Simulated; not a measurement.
# S4Cs2Fe2, r2SCAN +U: a self-consistent calculation at fixed positions

Program: an electronic-structure code (development build), plane waves with its own PAW datasets. The cell is strained, with displaced atoms. It was generated, and needn't be a real material.

## Input

Lengths are in Å, energies in eV and positions fractional. Keys for the starting density, mixing and convergence are left out.

```yaml
crystal:
  lattice:
    - [-0.022195, 0.034533, 5.345099]
    - [7.013696, -0.016725, -0.029197]
    - [3.503965, 5.779929, -2.649174]
  atoms:
    - { symbol: S, position: [0.027892, 0.221057, 0.029127] }
    - { symbol: S, position: [0.997234, 0.788081, 0.993058] }
    - { symbol: Cs, position: [0.332452, 0.68254, 0.643901] }
    - { symbol: Cs, position: [0.678723, 0.345413, 0.318221] }
    - { symbol: Fe, position: [0.214267, 0.029994, 0.979597] }
    - { symbol: Fe, position: [0.775178, 0.013683, 0.96811] }
    - { symbol: S, position: [0.706046, 0.810623, 0.329926] }
    - { symbol: S, position: [0.346711, 0.148283, 0.72744] }
kpoints:
  mp_grid: { grid: [4, 3, 3], shift: [0.5, 0.0, 0.5] }
magnetization:
  spin_polarized: true
scf:
  occupations: { method: fermi_dirac, width: 0.0165 }
hamiltonian:
  pseudopotentials: { kind: paw }
  xc: r2scan
  hubbard:
    projectors: all-electron-ortho-atomic
    sites: [{ species: Fe, l: d, u_eff: 4.03 }]
basis:
  ecutwfc: 500
```

## Result

- Free energy: -23967.4299 eV per cell, -2995.9287 eV per atom (its zero depends on the PAW datasets)
- Energy extrapolated to zero smearing: -23967.4299 eV per cell
- Valence electrons: 74
- k-points at the start of the run: 18
- Spin: collinear
- Total spin moment of the cell: about 0.0 μB

Electrons near each atom are the smooth valence density's integral over a sphere (radii in Å: S 1.32, Cs 1.40, Fe 1.40). The spheres may overlap, only waves up to 11 Å⁻¹ are summed, and the values aren't ionic charges. The spin moments are the program's own, from other spheres that don't overlap.

| Atom | Electrons | Spin moment, μB |
|---|---|---|
| S 1 | 5.90 | 0.02 |
| S 2 | 6.00 | -0.03 |
| Cs 3 | 6.70 | 0.00 |
| Cs 4 | 6.69 | 0.00 |
| Fe 5 | 16.74 | 3.00 |
| Fe 6 | 16.55 | -3.00 |
| S 7 | 5.28 | -0.03 |
| S 8 | 5.71 | 0.03 |

Long-wave Fourier components of the smooth valence density, as the integral over the cell of the density times exp(-iG·r), in electrons:

| h k l | d, Å | Re | Im |
|---|---|---|---|
| 0 1 0 | 6.016 | 29.1 | -2.72 |
| 0 1 1 | 5.991 | 30.0 | 0.04 |
| 0 0 1 | 5.805 | 28.1 | 3.73 |
| 1 0 0 | 4.879 | 5.06 | 0.36 |
| 1 0 -1 | 4.831 | 2.80 | -0.17 |
| 1 -1 -1 | 4.268 | 11.0 | 0.32 |
| 1 1 0 | 4.234 | 6.26 | -1.42 |
| 0 2 1 | 3.507 | 31.9 | -1.77 |
| 1 -1 0 | 3.461 | 7.39 | -0.44 |
| 1 1 1 | 3.433 | 0.92 | -0.42 |
| 1 -1 -2 | 3.417 | 4.49 | -0.42 |
| 1 1 -1 | 3.409 | 3.60 | -0.06 |
| 0 1 -1 | 3.395 | 26.3 | -10.6 |
| 0 1 2 | 3.382 | 25.0 | 7.03 |

This state isn't known to be the ground state.
